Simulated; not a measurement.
# B4Fe2Cu, a composed functional +U: a self-consistent calculation at fixed positions

Program: an electronic-structure code (development build), plane waves with its own PAW datasets. The cell is a known structure type with other elements put in, at an estimated volume. It was generated, and needn't be a real material.

## Input

Lengths are in Å, energies in eV and positions fractional. Keys for the starting density, mixing and convergence are left out.

```yaml
crystal:
  lattice:
    - [0.0, 0.0, 2.94926271]
    - [3.09158662, 0.0, 0.0]
    - [1.54579331, 6.27607881, -1.47463185]
  atoms:
    - { symbol: B, position: [0.944, 0.556, 0.888] }
    - { symbol: B, position: [0.056, 0.444, 0.112] }
    - { symbol: B, position: [0.375, 0.625, 0.75] }
    - { symbol: B, position: [0.625, 0.375, 0.25] }
    - { symbol: Fe, position: [0.18, 0.82, 0.36] }
    - { symbol: Fe, position: [0.82, 0.18, 0.64] }
    - { symbol: Cu, position: [0.5, 0.0, 0.0] }
kpoints:
  mp_grid: { grid: [6, 6, 3], shift: [0.0, 0.0, 0.0] }
magnetization:
  spin_polarized: false
scf:
  occupations: { method: fermi_dirac, width: 0.0139 }
  lower_state_search: "off"
hamiltonian:
  pseudopotentials: { kind: paw }
  xc: { exchange: { b88: 0.58, rpw86: 0.42 }, correlation: vwn5 }
  hubbard:
    projectors: all-electron-ortho-atomic
    sites:
      - { species: Cu, l: d, u_eff: 5.23 }
      - { species: Fe, l: d, u_eff: 4.54 }
basis:
  ecutwfc: 420
```

## Result

- Free energy: -16352.7475 eV per cell, -2336.1068 eV per atom (its zero depends on the PAW datasets)
- Energy extrapolated to zero smearing: -16352.7471 eV per cell
- Valence electrons: 63
- k-points at the start of the run: 56
- Spin: not polarised

Electrons near each atom are the smooth valence density's integral over a sphere (radii in Å: B 1.15, Fe 1.40, Cu 1.40). The spheres may overlap, only waves up to 11 Å⁻¹ are summed, and the values aren't ionic charges.

| Atom | Electrons |
|---|---|
| B 1 | 3.97 |
| B 2 | 3.97 |
| B 3 | 3.28 |
| B 4 | 3.28 |
| Fe 5 | 16.01 |
| Fe 6 | 16.01 |
| Cu 7 | 19.44 |

Eigenvalues of the Hubbard occupation matrices (for one spin):

- Fe 5 3d: 0.42 0.45 0.74 0.88 0.96
- Fe 6 3d: 0.42 0.45 0.74 0.88 0.96
- Cu 7 3d: 0.93 0.96 0.97 0.97 0.99

Long-wave Fourier components of the smooth valence density, as its integral over the cell times exp(-iG·r), in electrons:

| h k l | d, Å | Re | Im |
|---|---|---|---|
| 0 0 1 | 6.276 | 2.85 | 0.00 |
| 0 0 2 | 3.138 | 7.96 | 0.00 |
| 0 1 0 | 3.002 | 19.6 | 0.00 |
| 0 1 1 | 3.002 | 19.6 | 0.00 |
| 1 0 0 | 2.871 | -4.01 | 0.00 |
| 1 0 -1 | 2.871 | -4.02 | 0.00 |
| 0 1 -1 | 2.486 | -6.18 | 0.00 |
| 0 1 2 | 2.486 | -6.19 | 0.00 |
| 1 0 1 | 2.411 | -29.9 | 0.00 |
| 1 0 -2 | 2.411 | -29.9 | 0.00 |
| 1 1 0 | 2.134 | 5.66 | 0.00 |
| 1 -1 -1 | 2.134 | 5.66 | 0.00 |
| 0 0 3 | 2.092 | 26.6 | 0.00 |
| 1 1 1 | 2.020 | -23.4 | 0.00 |

A later search on this cell and these settings reached a lower state, so the state above isn't the ground state.
